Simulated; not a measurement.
# SrSn2Ag2, r2SCAN: a self-consistent calculation at fixed positions

Program: an electronic-structure code (development build), plane waves with its own PAW datasets. The cell is strained, with displaced atoms. It was generated, and needn't be a real material.

## Input

Lengths are in Å, energies in eV and positions fractional. Keys for the starting density, mixing and convergence are left out.

```yaml
crystal:
  lattice:
    - [-0.283675, 4.375631, -0.076836]
    - [4.575235, -0.283675, -0.071016]
    - [2.234967, 2.142475, -6.049934]
  atoms:
    - { symbol: Sr, position: [0.959071, 0.96049, 0.96767] }
    - { symbol: Sn, position: [0.354622, 0.403522, 0.236016] }
    - { symbol: Sn, position: [0.626591, 0.603625, 0.764569] }
    - { symbol: Ag, position: [0.77468, 0.192864, 0.504788] }
    - { symbol: Ag, position: [0.279005, 0.770935, 0.506433] }
kpoints:
  mp_grid: { grid: [5, 4, 3], shift: [0.0, 0.0, 0.0] }
magnetization:
  spin_polarized: false
scf:
  occupations: { method: cold, width: 0.0109 }
  lower_state_search: "off"
hamiltonian:
  pseudopotentials: { kind: paw }
  xc: r2scan
basis:
  ecutwfc: 500
```

## Result

- Free energy: -30840.8691 eV per cell, -6168.1738 eV per atom (its zero depends on the PAW datasets)
- Energy extrapolated to zero smearing: -30840.8690 eV per cell
- Valence electrons: 76
- k-points at the start of the run: 31
- Spin: not polarised

Electrons near each atom are the smooth valence density's integral over a sphere (radii in Å: Sr 1.40, Sn 1.40, Ag 1.40). The spheres may overlap, only waves up to 11 Å⁻¹ are summed, and the values aren't ionic charges.

| Atom | Electrons |
|---|---|
| Sr 1 | 8.09 |
| Sn 2 | 12.44 |
| Sn 3 | 12.49 |
| Ag 4 | 18.29 |
| Ag 5 | 18.21 |

Long-wave Fourier components of the smooth valence density, as its integral over the cell times exp(-iG·r), in electrons:

| h k l | d, Å | Re | Im |
|---|---|---|---|
| 0 0 1 | 5.971 | -24.1 | 2.79 |
| 0 1 1 | 4.297 | -15.6 | 2.56 |
| 0 1 0 | 4.201 | -3.24 | 2.80 |
| 1 0 1 | 4.134 | -10.4 | 1.75 |
| 1 0 0 | 4.038 | -7.73 | 0.88 |
| 1 -1 0 | 3.363 | -2.87 | 8.88 |
| 0 1 2 | 3.046 | 21.6 | 2.85 |
| 1 0 2 | 2.991 | 11.3 | 3.44 |
| 0 0 2 | 2.985 | 13.2 | 0.11 |
| 1 1 1 | 2.959 | -4.62 | 5.63 |
| 0 1 -1 | 2.946 | 6.82 | -0.84 |
| 1 -1 1 | 2.934 | 32.4 | -6.25 |
| 1 -1 -1 | 2.926 | 25.6 | -6.96 |
| 1 0 -1 | 2.884 | 15.4 | 0.89 |

This state isn't known to be the ground state.
